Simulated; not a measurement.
# CoF3K, PBEsol +U: a self-consistent calculation at fixed positions

Program: an electronic-structure code (development build), plane waves with its own PAW datasets. The cell is a known structure type with other elements put in, at an estimated volume. It was generated, and needn't be a real material.

## Input

Lengths are in Å, energies in eV and positions fractional. Keys for the starting density, mixing and convergence are left out.

```yaml
crystal:
  lattice:
    - [4.22939147, 0.0, 0.0]
    - [0.0, 4.22939147, 0.0]
    - [0.0, 0.0, 4.22939147]
  atoms:
    - { symbol: Co, position: [0.0, 0.0, 0.0], spin: 3.0 }
    - { symbol: F, position: [0.5, 0.0, 0.0] }
    - { symbol: F, position: [0.0, 0.5, 0.0] }
    - { symbol: F, position: [0.0, 0.0, 0.5] }
    - { symbol: K, position: [0.5, 0.5, 0.5] }
kpoints:
  mp_grid: { grid: [4, 4, 4], shift: [0.0, 0.0, 0.0] }
magnetization:
  spin_polarized: true
scf:
  occupations: { method: fermi_dirac }
hamiltonian:
  pseudopotentials: { kind: paw }
  xc: pbesol
  hubbard:
    projectors: all-electron-ortho-atomic
    sites: [{ species: Co, l: d, u_eff: 3.77 }]
basis:
  ecutwfc: 420
```

## Result

- Free energy: -9011.8825 eV per cell, -1802.3765 eV per atom (its zero depends on the PAW datasets)
- Energy extrapolated to zero smearing: -9011.8825 eV per cell
- Valence electrons: 47
- k-points at the start of the run: 36 (the crystal's symmetry wasn't imposed)
- Spin: collinear
- Total spin moment of the cell: about 3.0 μB

Electrons near each atom are the smooth valence density's integral over a sphere (radii in Å: Co 1.39, F 0.96, K 1.40). The spheres may overlap, only waves up to 11 Å⁻¹ are summed, and the values aren't ionic charges. The spin moments are the program's own, from other spheres that don't overlap.

| Atom | Electrons | Spin moment, μB |
|---|---|---|
| Co 1 | 16.10 | 2.66 |
| F 2 | 6.68 | 0.05 |
| F 3 | 6.68 | 0.05 |
| F 4 | 6.68 | 0.05 |
| K 5 | 7.82 | 0.00 |

Eigenvalues of the Hubbard occupation matrices (spin up; spin down):

- Co 1 3d: 1.00 1.00 1.00 1.00 1.00; 0.03 0.08 0.08 1.00 1.00

Long-wave Fourier components of the smooth valence density, as its integral over the cell times exp(-iG·r), in electrons:

| h k l | d, Å | Re | Im |
|---|---|---|---|
| 0 0 1 | 4.229 | 13.9 | 0.00 |
| 0 1 0 | 4.229 | 13.9 | 0.00 |
| 1 0 0 | 4.229 | 13.9 | 0.00 |
| 0 1 1 | 2.991 | 11.9 | 0.00 |
| 0 1 -1 | 2.991 | 11.8 | 0.00 |
| 1 0 1 | 2.991 | 11.9 | 0.00 |
| 1 0 -1 | 2.991 | 11.8 | 0.00 |
| 1 1 0 | 2.991 | 11.9 | 0.00 |
| 1 -1 0 | 2.991 | 11.8 | 0.00 |
| 1 1 1 | 2.442 | -7.33 | 0.00 |
| 1 1 -1 | 2.442 | -7.37 | 0.00 |
| 1 -1 1 | 2.442 | -7.37 | 0.00 |
| 1 -1 -1 | 2.442 | -7.37 | 0.00 |
| 0 0 2 | 2.115 | 25.9 | 0.00 |

This state isn't known to be the ground state.
